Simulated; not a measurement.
# B4Se8Hg2, PBE: a self-consistent calculation at fixed positions

Program: an electronic-structure code (development build), plane waves with its own PAW datasets. The cell is a known structure type with other elements put in, at an estimated volume. It was generated, and needn't be a real material.

## Input

Lengths are in Å, energies in eV and positions fractional. Keys for the starting density, mixing and convergence are left out.

```yaml
crystal:
  lattice:
    - [8.819259, 0.0, 0.0]
    - [-2.165136, 5.806351, 0.0]
    - [0.0, 0.0, 6.602738]
  atoms:
    - { symbol: B, position: [0.533, 0.343, 0.762] }
    - { symbol: B, position: [0.467, 0.657, 0.262] }
    - { symbol: Se, position: [0.214, 0.272, 0.519] }
    - { symbol: Se, position: [0.786, 0.728, 0.019] }
    - { symbol: Se, position: [0.207, 0.245, 0.998] }
    - { symbol: Se, position: [0.793, 0.755, 0.498] }
    - { symbol: Se, position: [0.858, 0.276, 0.748] }
    - { symbol: Se, position: [0.142, 0.724, 0.248] }
    - { symbol: B, position: [0.904, 0.225, 0.253] }
    - { symbol: B, position: [0.096, 0.775, 0.753] }
    - { symbol: Hg, position: [0.273, 0.092, 0.276] }
    - { symbol: Hg, position: [0.727, 0.908, 0.776] }
    - { symbol: Se, position: [0.545, 0.187, 0.246] }
    - { symbol: Se, position: [0.455, 0.813, 0.746] }
kpoints:
  mp_grid: { grid: [2, 3, 3], shift: [0.0, 0.0, 0.0] }
magnetization:
  spin_polarized: false
scf:
  occupations: { method: fermi_dirac }
  lower_state_search: "off"
hamiltonian:
  pseudopotentials: { kind: paw }
  xc: pbe
basis:
  ecutwfc: 420
```

## Result

- Free energy: -71972.4120 eV per cell, -5140.8866 eV per atom (its zero depends on the PAW datasets)
- Energy extrapolated to zero smearing: -71972.2153 eV per cell
- Valence electrons: 180
- k-points at the start of the run: 8
- Spin: not polarised

Electrons near each atom are the smooth valence density's integral over a sphere (radii in Å: B 1.15, Se 1.40, Hg 1.40). The spheres may overlap, only waves up to 11 Å⁻¹ are summed, and the values aren't ionic charges.

| Atom | Electrons |
|---|---|
| B 1 | 1.83 |
| B 2 | 1.83 |
| Se 3 | 15.23 |
| Se 4 | 15.23 |
| Se 5 | 15.00 |
| Se 6 | 15.00 |
| Se 7 | 15.11 |
| Se 8 | 15.11 |
| B 9 | 1.82 |
| B 10 | 1.82 |
| Hg 11 | 19.64 |
| Hg 12 | 19.64 |
| Se 13 | 14.97 |
| Se 14 | 14.97 |

Long-wave Fourier components of the smooth valence density, as its integral over the cell times exp(-iG·r), in electrons:

| h k l | d, Å | Re | Im |
|---|---|---|---|
| 1 0 0 | 8.263 | -1.43 | 0.00 |
| 0 1 0 | 5.806 | 30.4 | 0.00 |
| 1 -1 0 | 5.798 | 25.7 | 0.00 |
| 1 0 1 | 5.158 | -41.2 | 5.38 |
| 1 0 -1 | 5.158 | 41.2 | 5.38 |
| 0 1 1 | 4.360 | -12.3 | 1.91 |
| 0 1 -1 | 4.360 | 12.3 | 1.91 |
| 1 -1 1 | 4.357 | -55.5 | 0.55 |
| 1 -1 -1 | 4.357 | 55.5 | 0.55 |
| 2 0 0 | 4.132 | -53.3 | 0.00 |
| 1 1 0 | 4.122 | -50.8 | 0.00 |
| 2 -1 0 | 4.113 | -8.80 | 0.00 |
| 2 0 1 | 3.502 | -23.0 | -3.91 |
| 2 0 -1 | 3.502 | 23.0 | -3.91 |

This state isn't known to be the ground state.
